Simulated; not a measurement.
# Te4Sc4, PBE: a self-consistent calculation at fixed positions

Program: an electronic-structure code (development build), plane waves with its own PAW datasets. The cell matches entry 2018282 of the Crystallography Open Database, at 1.011 times its volume per atom.

## Input

Lengths are in Å, energies in eV and positions fractional. Keys for the starting density, mixing and convergence are left out.

```yaml
crystal:
  lattice:
    - [4.112445, 0.0, 0.0]
    - [-2.056223, 3.561482, 0.0]
    - [0.0, 0.0, 13.653611]
  atoms:
    - { symbol: Te, position: [0.3333, 0.6667, 0.25] }
    - { symbol: Te, position: [0.6666, 0.3333, 0.75] }
    - { symbol: Te, position: [0.0, 0.0, 0.0] }
    - { symbol: Te, position: [0.0, 0.0, 0.5] }
    - { symbol: Sc, position: [0.3333, 0.6667, 0.6183] }
    - { symbol: Sc, position: [0.6666, 0.3333, 0.1183] }
    - { symbol: Sc, position: [0.3333, 0.6667, 0.8817] }
    - { symbol: Sc, position: [0.6667, 0.3334, 0.3817] }
kpoints:
  mp_grid: { grid: [5, 5, 2], shift: [0.0, 0.0, 0.0] }
magnetization:
  spin_polarized: false
scf:
  occupations: { method: fermi_dirac, width: 0.0267 }
  lower_state_search: "off"
hamiltonian:
  pseudopotentials: { kind: paw }
  xc: pbe
basis:
  ecutwfc: 420
```

## Result

- Free energy: -36472.3355 eV per cell, -4559.0419 eV per atom (its zero depends on the PAW datasets)
- Energy extrapolated to zero smearing: -36472.3305 eV per cell
- Valence electrons: 108
- k-points at the start of the run: 26
- Spin: not polarised

Electrons near each atom are the smooth valence density's integral over a sphere (radii in Å: Te 1.40, Sc 1.40). The spheres may overlap, only waves up to 11 Å⁻¹ are summed, and the values aren't ionic charges.

| Atom | Electrons |
|---|---|
| Te 1 | 14.25 |
| Te 2 | 14.25 |
| Te 3 | 14.34 |
| Te 4 | 14.35 |
| Sc 5 | 9.56 |
| Sc 6 | 9.56 |
| Sc 7 | 9.56 |
| Sc 8 | 9.56 |

Long-wave Fourier components of the smooth valence density, as its integral over the cell times exp(-iG·r), in electrons:

| h k l | d, Å | Re | Im |
|---|---|---|---|
| 0 0 2 | 6.827 | 3.20 | 0.00 |
| 1 -1 0 | 3.562 | -3.63 | -0.01 |
| 0 1 0 | 3.562 | -3.62 | 0.00 |
| 1 0 0 | 3.562 | -3.62 | -0.01 |
| 1 -1 1 | 3.446 | 1.74 | 0.00 |
| 1 -1 -1 | 3.446 | -1.74 | 0.00 |
| 0 1 1 | 3.446 | 1.74 | 0.00 |
| 0 1 -1 | 3.446 | -1.74 | 0.00 |
| 1 0 1 | 3.446 | -1.74 | 0.00 |
| 1 0 -1 | 3.446 | 1.74 | 0.00 |
| 0 0 4 | 3.413 | 14.4 | 0.00 |
| 1 -1 2 | 3.158 | 28.3 | 0.00 |
| 1 -1 -2 | 3.158 | 28.3 | 0.00 |
| 0 1 2 | 3.158 | 28.3 | 0.00 |

This state isn't known to be the ground state.
